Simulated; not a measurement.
# Cu2Sc2O4, PBE: a self-consistent calculation at fixed positions

Program: an electronic-structure code (development build), plane waves with its own PAW datasets. The cell matches entry 4000161 of the Crystallography Open Database, at 1.032 times its volume per atom.

## Input

Lengths are in Å, energies in eV and positions fractional. Keys for the starting density, mixing and convergence are left out.

```yaml
crystal:
  lattice:
    - [1.625745, 2.815869, 0.0]
    - [-1.625745, 2.815869, 0.0]
    - [0.0, 0.0, 11.5262]
  atoms:
    - { symbol: Cu, position: [0.3333, 0.3334, 0.25] }
    - { symbol: Cu, position: [0.6666, 0.6667, 0.75] }
    - { symbol: Sc, position: [0.0, 0.0, 0.0] }
    - { symbol: Sc, position: [0.0, 0.0, 0.5] }
    - { symbol: O, position: [0.3333, 0.3334, 0.0895] }
    - { symbol: O, position: [0.6666, 0.6667, 0.5895] }
    - { symbol: O, position: [0.3333, 0.3334, 0.4105] }
    - { symbol: O, position: [0.6667, 0.6667, 0.9105] }
kpoints:
  mp_grid: { grid: [6, 6, 2], shift: [0.0, 0.0, 0.5] }
magnetization:
  spin_polarized: false
scf:
  occupations: { method: fermi_dirac }
  lower_state_search: "off"
hamiltonian:
  pseudopotentials: { kind: paw }
  xc: pbe
basis:
  ecutwfc: 420
```

## Result

- Free energy: -19800.7609 eV per cell, -2475.0951 eV per atom (its zero depends on the PAW datasets)
- Energy extrapolated to zero smearing: -19800.7609 eV per cell
- Valence electrons: 84
- k-points at the start of the run: 36
- Spin: not polarised

Electrons near each atom are the smooth valence density's integral over a sphere (radii in Å: Cu 1.40, Sc 1.40, O 0.95). The spheres may overlap, only waves up to 11 Å⁻¹ are summed, and the values aren't ionic charges.

| Atom | Electrons |
|---|---|
| Cu 1 | 18.93 |
| Cu 2 | 18.93 |
| Sc 3 | 9.89 |
| Sc 4 | 9.89 |
| O 5 | 5.75 |
| O 6 | 5.75 |
| O 7 | 5.75 |
| O 8 | 5.75 |

Long-wave Fourier components of the smooth valence density, as its integral over the cell times exp(-iG·r), in electrons:

| h k l | d, Å | Re | Im |
|---|---|---|---|
| 0 0 2 | 5.763 | -7.11 | 0.00 |
| 0 0 4 | 2.882 | 29.9 | 0.00 |
| 1 0 0 | 2.816 | -10.9 | -0.01 |
| 0 1 0 | 2.816 | -10.9 | 0.01 |
| 1 1 0 | 2.816 | -10.9 | 0.00 |
| 1 0 1 | 2.735 | -31.8 | -0.01 |
| 1 0 -1 | 2.735 | 31.8 | 0.01 |
| 0 1 1 | 2.735 | -31.8 | 0.01 |
| 0 1 -1 | 2.735 | 31.8 | -0.01 |
| 1 1 1 | 2.735 | 31.8 | 0.00 |
| 1 1 -1 | 2.735 | -31.8 | 0.00 |
| 1 0 2 | 2.530 | 20.7 | 0.01 |
| 1 0 -2 | 2.530 | 20.7 | 0.00 |
| 0 1 2 | 2.530 | 20.7 | 0.00 |

This state isn't known to be the ground state.
